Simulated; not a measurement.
# Zn12, r2SCAN: a self-consistent calculation at fixed positions

Program: an electronic-structure code (development build), plane waves with its own PAW datasets. The cell is a known structure type with other elements put in, then strained and with its atoms displaced. It was generated, and needn't be a real material.

## Input

Lengths are in Å, energies in eV and positions fractional. Keys for the starting density, mixing and convergence are left out.

```yaml
crystal:
  lattice:
    - [2.598445, 4.504023, 0.017188]
    - [-2.558793, 4.48113, 0.003831]
    - [0.021994, 0.019982, 8.505758]
  atoms:
    - { symbol: Zn, position: [0.317417, 0.31971, 0.060805] }
    - { symbol: Zn, position: [0.730526, 0.662371, 0.58439] }
    - { symbol: Zn, position: [0.347182, 0.347151, 0.404115] }
    - { symbol: Zn, position: [0.708729, 0.710136, 0.941647] }
    - { symbol: Zn, position: [0.988804, 0.992448, 0.012523] }
    - { symbol: Zn, position: [0.957693, 0.985411, 0.498639] }
    - { symbol: Zn, position: [0.34123, 0.831107, 0.236241] }
    - { symbol: Zn, position: [0.187591, 0.165482, 0.744713] }
    - { symbol: Zn, position: [0.80111, 0.390655, 0.241741] }
    - { symbol: Zn, position: [0.656955, 0.190308, 0.730911] }
    - { symbol: Zn, position: [0.810837, 0.852976, 0.279525] }
    - { symbol: Zn, position: [0.201642, 0.634154, 0.740963] }
kpoints:
  mp_grid: { grid: [4, 4, 2], shift: [0.5, 0.5, 0.0] }
magnetization:
  spin_polarized: false
scf:
  occupations: { method: fermi_dirac, width: 0.1084 }
  lower_state_search: "off"
hamiltonian:
  pseudopotentials: { kind: paw }
  xc: r2scan
basis:
  ecutwfc: 500
```

## Result

- Free energy: -39905.5665 eV per cell, -3325.4639 eV per atom (its zero depends on the PAW datasets)
- Energy extrapolated to zero smearing: -39905.4914 eV per cell
- Valence electrons: 144
- k-points at the start of the run: 16
- Spin: not polarised

Electrons near each atom are the smooth valence density's integral over a sphere (radii in Å: Zn 1.40). The spheres may overlap, only waves up to 11 Å⁻¹ are summed, and the values aren't ionic charges.

| Atom | Electrons |
|---|---|
| Zn 1 | 11.00 |
| Zn 2 | 11.05 |
| Zn 3 | 11.05 |
| Zn 4 | 11.01 |
| Zn 5 | 11.26 |
| Zn 6 | 11.44 |
| Zn 7 | 11.33 |
| Zn 8 | 11.26 |
| Zn 9 | 11.31 |
| Zn 10 | 11.37 |
| Zn 11 | 11.50 |
| Zn 12 | 11.34 |

Long-wave Fourier components of the smooth valence density, as its integral over the cell times exp(-iG·r), in electrons:

| h k l | d, Å | Re | Im |
|---|---|---|---|
| 0 0 1 | 8.506 | -0.95 | -1.70 |
| 1 1 0 | 4.492 | 0.80 | 9.79 |
| 1 0 0 | 4.490 | 8.79 | 5.56 |
| 0 1 0 | 4.456 | 7.54 | 2.27 |
| 0 0 2 | 4.253 | -15.6 | -4.26 |
| 1 0 1 | 3.982 | 3.40 | -2.89 |
| 1 1 1 | 3.980 | -8.27 | -7.93 |
| 1 1 -1 | 3.965 | 1.87 | -4.14 |
| 1 0 -1 | 3.959 | -4.86 | -7.28 |
| 0 1 -1 | 3.950 | -3.12 | 0.12 |
| 0 1 1 | 3.943 | 6.29 | -1.03 |
| 1 0 2 | 3.098 | 8.10 | 4.11 |
| 1 1 2 | 3.096 | -11.9 | 3.97 |
| 1 1 -2 | 3.081 | 3.20 | 10.3 |

This state isn't known to be the ground state.
